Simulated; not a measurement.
# SnFeF6, a composed functional: a self-consistent calculation at fixed positions

Program: an electronic-structure code (development build), plane waves with its own PAW datasets. The cell is a known structure type with other elements put in, then strained and with its atoms displaced. It was generated, and needn't be a real material.

## Input

Lengths are in Å, energies in eV and positions fractional. Keys for the starting density, mixing and convergence are left out.

```yaml
crystal:
  lattice:
    - [2.669012, 4.936259, -0.046225]
    - [-2.694807, 4.951152, 0.034786]
    - [-0.061961, -3.301556, 4.725125]
  atoms:
    - { symbol: Sn, position: [0.950911, 0.0287, 0.00887] }
    - { symbol: Fe, position: [0.505051, 0.498495, 0.481257] }
    - { symbol: F, position: [0.42789, 0.79631, 0.272243] }
    - { symbol: F, position: [0.994179, 0.448394, 0.249774] }
    - { symbol: F, position: [0.806978, 0.979273, 0.246276] }
    - { symbol: F, position: [0.633867, 0.181867, 0.785512] }
    - { symbol: F, position: [0.994498, 0.586705, 0.766887] }
    - { symbol: F, position: [0.183198, 0.970397, 0.701182] }
kpoints:
  mp_grid: { grid: [4, 4, 4], shift: [0.5, 0.5, 0.5] }
magnetization:
  spin_polarized: false
scf:
  occupations: { method: fermi_dirac }
  lower_state_search: "off"
hamiltonian:
  pseudopotentials: { kind: paw }
  xc:
    exchange: { pbe: { weight: 1.0, kappa: 0.545, mu: 0.2437 } }
    correlation: { pbe: { weight: 1.0, beta: 0.0822 } }
basis:
  ecutwfc: 420
```

## Result

- Free energy: -15349.8608 eV per cell, -1918.7326 eV per atom (its zero depends on the PAW datasets)
- Energy extrapolated to zero smearing: -15349.6470 eV per cell
- Valence electrons: 72
- k-points at the start of the run: 32
- Spin: not polarised

Electrons near each atom are the smooth valence density's integral over a sphere (radii in Å: Sn 1.40, Fe 1.40, F 0.96). The spheres may overlap, only waves up to 11 Å⁻¹ are summed, and the values aren't ionic charges.

| Atom | Electrons |
|---|---|
| Sn 1 | 13.17 |
| Fe 2 | 14.51 |
| F 3 | 6.58 |
| F 4 | 6.60 |
| F 5 | 6.61 |
| F 6 | 6.94 |
| F 7 | 6.62 |
| F 8 | 6.56 |

Long-wave Fourier components of the smooth valence density, as its integral over the cell times exp(-iG·r), in electrons:

| h k l | d, Å | Re | Im |
|---|---|---|---|
| 0 0 1 | 4.720 | -3.40 | -2.57 |
| 1 1 -1 | 4.671 | 1.82 | 4.10 |
| 0 1 0 | 4.516 | 2.42 | 1.71 |
| 1 0 0 | 4.427 | 4.15 | 5.94 |
| 1 1 0 | 4.048 | 19.5 | 2.23 |
| 1 0 -1 | 3.968 | 17.2 | 3.08 |
| 0 1 -1 | 3.885 | 14.2 | -5.60 |
| 1 1 -2 | 2.881 | 24.7 | -1.02 |
| 0 1 1 | 2.868 | 21.8 | -1.31 |
| 1 2 -1 | 2.815 | 2.08 | -2.08 |
| 2 1 -1 | 2.801 | 8.39 | 2.35 |
| 1 0 1 | 2.791 | 21.3 | 7.05 |
| 1 -1 0 | 2.681 | 3.07 | 3.47 |
| 1 0 -2 | 2.456 | -5.89 | 5.77 |

This state isn't known to be the ground state.
